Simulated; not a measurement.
# Nd2Cd2S4O2, PBEsol: a self-consistent calculation at fixed positions

Program: an electronic-structure code (development build), plane waves with its own PAW datasets. The cell is a known structure type with other elements put in, at an estimated volume. It was generated, and needn't be a real material.

## Input

Lengths are in Å, energies in eV and positions fractional. Keys for the starting density, mixing and convergence are left out.

```yaml
crystal:
  lattice:
    - [3.93535145, 0.0, 0.0]
    - [0.0, 3.94047208, 0.0]
    - [0.0, 0.0, 12.5264142]
  atoms:
    - { symbol: Nd, position: [0.25, 0.25, 0.09587] }
    - { symbol: Nd, position: [0.75, 0.75, 0.90413] }
    - { symbol: Cd, position: [0.25, 0.25, 0.6086] }
    - { symbol: Cd, position: [0.75, 0.75, 0.3914] }
    - { symbol: S, position: [0.25, 0.25, 0.4125] }
    - { symbol: S, position: [0.75, 0.75, 0.5875] }
    - { symbol: S, position: [0.25, 0.25, 0.7944] }
    - { symbol: S, position: [0.75, 0.75, 0.2056] }
    - { symbol: O, position: [0.75, 0.25, 0.0] }
    - { symbol: O, position: [0.25, 0.75, 0.0] }
kpoints:
  mp_grid: { grid: [5, 5, 2], shift: [0.0, 0.5, 0.5] }
magnetization:
  spin_polarized: false
scf:
  occupations: { method: fermi_dirac }
  lower_state_search: "off"
hamiltonian:
  pseudopotentials: { kind: paw }
  xc: pbesol
basis:
  ecutwfc: 420
```

## Result

- Free energy: -35509.6944 eV per cell, -3550.9694 eV per atom (its zero depends on the PAW datasets)
- Energy extrapolated to zero smearing: -35509.1353 eV per cell
- Valence electrons: 104
- k-points at the start of the run: 9
- Spin: not polarised

Electrons near each atom are the smooth valence density's integral over a sphere (radii in Å: Nd 1.40, Cd 1.40, S 1.32, O 0.95). The spheres may overlap, only waves up to 11 Å⁻¹ are summed, and the values aren't ionic charges.

| Atom | Electrons |
|---|---|
| Nd 1 | 11.56 |
| Nd 2 | 11.56 |
| Cd 3 | 18.83 |
| Cd 4 | 18.83 |
| S 5 | 5.22 |
| S 6 | 5.22 |
| S 7 | 5.31 |
| S 8 | 5.31 |
| O 9 | 5.68 |
| O 10 | 5.68 |

Long-wave Fourier components of the smooth valence density, as its integral over the cell times exp(-iG·r), in electrons:

| h k l | d, Å | Re | Im |
|---|---|---|---|
| 0 0 1 | 12.526 | -3.18 | 0.00 |
| 0 0 2 | 6.263 | 22.8 | 0.00 |
| 0 0 3 | 4.176 | 15.6 | 0.00 |
| 0 1 1 | 3.759 | 13.1 | 0.00 |
| 0 1 -1 | 3.759 | -13.1 | 0.00 |
| 1 0 1 | 3.754 | 13.1 | 0.00 |
| 1 0 -1 | 3.754 | -13.1 | 0.00 |
| 0 1 2 | 3.335 | -33.0 | 0.00 |
| 0 1 -2 | 3.335 | 33.0 | 0.00 |
| 1 0 2 | 3.332 | -32.9 | 0.00 |
| 1 0 -2 | 3.332 | 32.9 | 0.00 |
| 0 0 4 | 3.132 | -27.1 | 0.00 |
| 0 1 3 | 2.866 | 3.10 | 0.00 |
| 0 1 -3 | 2.866 | -3.10 | 0.00 |

This state isn't known to be the ground state.
